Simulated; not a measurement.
# Li2Be2B2O6, a composed functional: a self-consistent calculation at fixed positions

Program: an electronic-structure code (development build), plane waves with its own PAW datasets. The cell is strained, with displaced atoms. It was generated, and needn't be a real material.

## Input

Lengths are in Å, energies in eV and positions fractional. Keys for the starting density, mixing and convergence are left out.

```yaml
crystal:
  lattice:
    - [4.592715, 0.000114, 0.001712]
    - [2.254155, 4.027886, 0.013073]
    - [1.809309, 1.481916, 5.36242]
  atoms:
    - { symbol: Li, position: [0.734666, 0.131087, 0.164538] }
    - { symbol: Li, position: [0.251072, 0.877667, 0.830721] }
    - { symbol: Be, position: [0.38239, 0.723234, 0.334188] }
    - { symbol: Be, position: [0.634715, 0.282474, 0.650072] }
    - { symbol: B, position: [0.072577, 0.395975, 0.269696] }
    - { symbol: B, position: [0.945875, 0.591345, 0.725587] }
    - { symbol: O, position: [0.122649, 0.670544, 0.222854] }
    - { symbol: O, position: [0.863667, 0.322647, 0.789375] }
    - { symbol: O, position: [0.334526, 0.084206, 0.25645] }
    - { symbol: O, position: [0.67239, 0.906125, 0.725617] }
    - { symbol: O, position: [0.257607, 0.575723, 0.665009] }
    - { symbol: O, position: [0.757462, 0.413732, 0.339438] }
kpoints:
  mp_grid: { grid: [5, 5, 4], shift: [0.5, 0.5, 0.5] }
magnetization:
  spin_polarized: false
scf:
  occupations: { method: fermi_dirac }
  lower_state_search: "off"
hamiltonian:
  pseudopotentials: { kind: paw }
  xc: { exchange: r2scan, correlation: pbe }
total_charge: 2
basis:
  ecutwfc: 500
```

## Result

- Free energy: -4343.9035 eV per cell, -361.9920 eV per atom (its zero depends on the PAW datasets)
- Energy extrapolated to zero smearing: -4343.7658 eV per cell
- Valence electrons: 50
- k-points at the start of the run: 50
- Spin: not polarised

Electrons near each atom are the smooth valence density's integral over a sphere (radii in Å: Li 1.40, Be 1.31, B 1.15, O 0.95). The spheres may overlap, only waves up to 11 Å⁻¹ are summed, and the values aren't ionic charges.

| Atom | Electrons |
|---|---|
| Li 1 | 3.52 |
| Li 2 | 3.44 |
| Be 3 | 4.53 |
| Be 4 | 4.63 |
| B 5 | 5.70 |
| B 6 | 5.45 |
| O 7 | 5.88 |
| O 8 | 5.86 |
| O 9 | 5.90 |
| O 10 | 5.81 |
| O 11 | 5.95 |
| O 12 | 5.95 |

Long-wave Fourier components of the smooth valence density, as its integral over the cell times exp(-iG·r), in electrons:

| h k l | d, Å | Re | Im |
|---|---|---|---|
| 0 0 1 | 5.357 | -4.05 | -0.12 |
| 1 0 0 | 3.958 | 3.55 | 0.27 |
| 0 1 0 | 3.879 | -4.77 | -0.33 |
| 1 1 1 | 3.795 | -1.60 | 0.50 |
| 1 1 0 | 3.645 | 0.56 | 0.10 |
| 0 1 1 | 3.642 | 0.94 | -0.72 |
| 1 0 1 | 3.452 | -3.51 | -0.55 |
| 1 0 -1 | 2.969 | 6.29 | 0.01 |
| 0 1 -1 | 2.804 | 7.42 | -0.29 |
| 1 1 2 | 2.739 | 16.6 | 0.84 |
| 0 0 2 | 2.679 | -23.4 | -0.37 |
| 1 1 -1 | 2.575 | 1.25 | -0.98 |
| 0 1 2 | 2.548 | 4.94 | -1.06 |
| 1 0 2 | 2.400 | -6.60 | 1.51 |

This state isn't known to be the ground state.
